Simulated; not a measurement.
# S2ReCo2, r2SCAN: a self-consistent calculation at fixed positions

Program: an electronic-structure code (development build), plane waves with its own PAW datasets. The cell is a known structure type with other elements put in, at an estimated volume. It was generated, and needn't be a real material.

## Input

Lengths are in Å, energies in eV and positions fractional. Keys for the starting density, mixing and convergence are left out.

```yaml
crystal:
  lattice:
    - [0.0, 3.512233, 0.0]
    - [3.512233, 0.0, 0.0]
    - [1.756117, 1.756117, -6.081863]
  atoms:
    - { symbol: S, position: [0.3474, 0.3474, 0.3052] }
    - { symbol: S, position: [0.6526, 0.6526, 0.6948] }
    - { symbol: Re, position: [0.0, 0.0, 0.0] }
    - { symbol: Co, position: [0.75, 0.25, 0.5] }
    - { symbol: Co, position: [0.25, 0.75, 0.5] }
kpoints:
  mp_grid: { grid: [5, 5, 3], shift: [0.5, 0.5, 0.5] }
magnetization:
  spin_polarized: false
scf:
  occupations: { method: fermi_dirac }
  lower_state_search: "off"
hamiltonian:
  pseudopotentials: { kind: paw }
  xc: r2scan
basis:
  ecutwfc: 500
```

## Result

- Free energy: -22950.3804 eV per cell, -4590.0761 eV per atom (its zero depends on the PAW datasets)
- Energy extrapolated to zero smearing: -22950.2702 eV per cell
- Valence electrons: 61
- k-points at the start of the run: 24
- Spin: not polarised

Electrons near each atom are the smooth valence density's integral over a sphere (radii in Å: S 1.32, Re 1.40, Co 1.39). The spheres may overlap, only waves up to 11 Å⁻¹ are summed, and the values aren't ionic charges.

| Atom | Electrons |
|---|---|
| S 1 | 5.89 |
| S 2 | 5.89 |
| Re 3 | 13.06 |
| Co 4 | 17.84 |
| Co 5 | 17.84 |

Long-wave Fourier components of the smooth valence density, as its integral over the cell times exp(-iG·r), in electrons:

| h k l | d, Å | Re | Im |
|---|---|---|---|
| 0 0 1 | 6.082 | -21.8 | 0.00 |
| 0 1 0 | 3.374 | 5.62 | 0.00 |
| 0 1 1 | 3.374 | 5.62 | 0.00 |
| 1 0 0 | 3.374 | 5.62 | 0.00 |
| 1 0 1 | 3.374 | 5.62 | 0.00 |
| 0 0 2 | 3.041 | 29.8 | 0.00 |
| 0 1 2 | 2.655 | 11.0 | 0.00 |
| 0 1 -1 | 2.655 | 11.0 | 0.00 |
| 1 0 2 | 2.655 | 11.0 | 0.00 |
| 1 0 -1 | 2.655 | 11.0 | 0.00 |
| 1 1 1 | 2.483 | -12.8 | 0.00 |
| 1 -1 0 | 2.483 | -12.8 | 0.00 |
| 1 1 0 | 2.299 | 26.4 | 0.00 |
| 1 1 2 | 2.299 | 26.4 | 0.00 |

This state isn't known to be the ground state.
